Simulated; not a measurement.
# SP, a composed functional: a self-consistent calculation at fixed positions

Program: an electronic-structure code (development build), plane waves with its own PAW datasets. The cell is a known structure type with other elements put in, then strained and with its atoms displaced. It was generated, and needn't be a real material.

## Input

Lengths are in Å, energies in eV and positions fractional. Keys for the starting density, mixing and convergence are left out.

```yaml
crystal:
  lattice:
    - [3.376631, -0.045274, -0.05753]
    - [-0.045274, 3.342166, 0.062763]
    - [-0.05753, 0.062763, 3.357845]
  atoms:
    - { symbol: S, position: [0.010874, 0.01837, 0.970981] }
    - { symbol: P, position: [0.543211, 0.485727, 0.473589] }
kpoints:
  mp_grid: { grid: [5, 5, 5], shift: [0.5, 0.5, 0.5] }
magnetization:
  spin_polarized: false
scf:
  occupations: { method: fermi_dirac }
  lower_state_search: "off"
hamiltonian:
  pseudopotentials: { kind: paw }
  xc: { exchange: r2scan, correlation: pbesol }
basis:
  ecutwfc: 500
```

## Result

- Free energy: -1667.6119 eV per cell, -833.8059 eV per atom (its zero depends on the PAW datasets)
- Energy extrapolated to zero smearing: -1667.5776 eV per cell
- Valence electrons: 11
- k-points at the start of the run: 63
- Spin: not polarised

Electrons near each atom are the smooth valence density's integral over a sphere (radii in Å: S 1.32, P 1.39). The spheres may overlap, only waves up to 11 Å⁻¹ are summed, and the values aren't ionic charges.

| Atom | Electrons |
|---|---|
| S 1 | 5.05 |
| P 2 | 3.81 |

Long-wave Fourier components of the smooth valence density, as its integral over the cell times exp(-iG·r), in electrons:

| h k l | d, Å | Re | Im |
|---|---|---|---|
| 1 0 0 | 3.374 | 1.11 | 0.33 |
| 0 0 1 | 3.355 | 1.01 | 0.22 |
| 0 1 0 | 3.340 | 1.02 | -0.53 |
| 1 0 -1 | 2.420 | 2.27 | -0.73 |
| 0 1 1 | 2.412 | 2.33 | 0.30 |
| 1 -1 0 | 2.405 | 2.30 | -0.20 |
| 1 1 0 | 2.343 | 2.11 | -0.39 |
| 1 0 1 | 2.340 | 2.14 | 0.10 |
| 0 1 -1 | 2.324 | 2.04 | -0.47 |
| 1 -1 -1 | 2.003 | 0.48 | 0.02 |
| 1 1 1 | 1.923 | 0.41 | 0.00 |
| 1 1 -1 | 1.919 | 0.38 | -0.15 |
| 1 -1 1 | 1.910 | 0.39 | 0.12 |
| 2 0 0 | 1.687 | 0.13 | 0.01 |

This state isn't known to be the ground state.
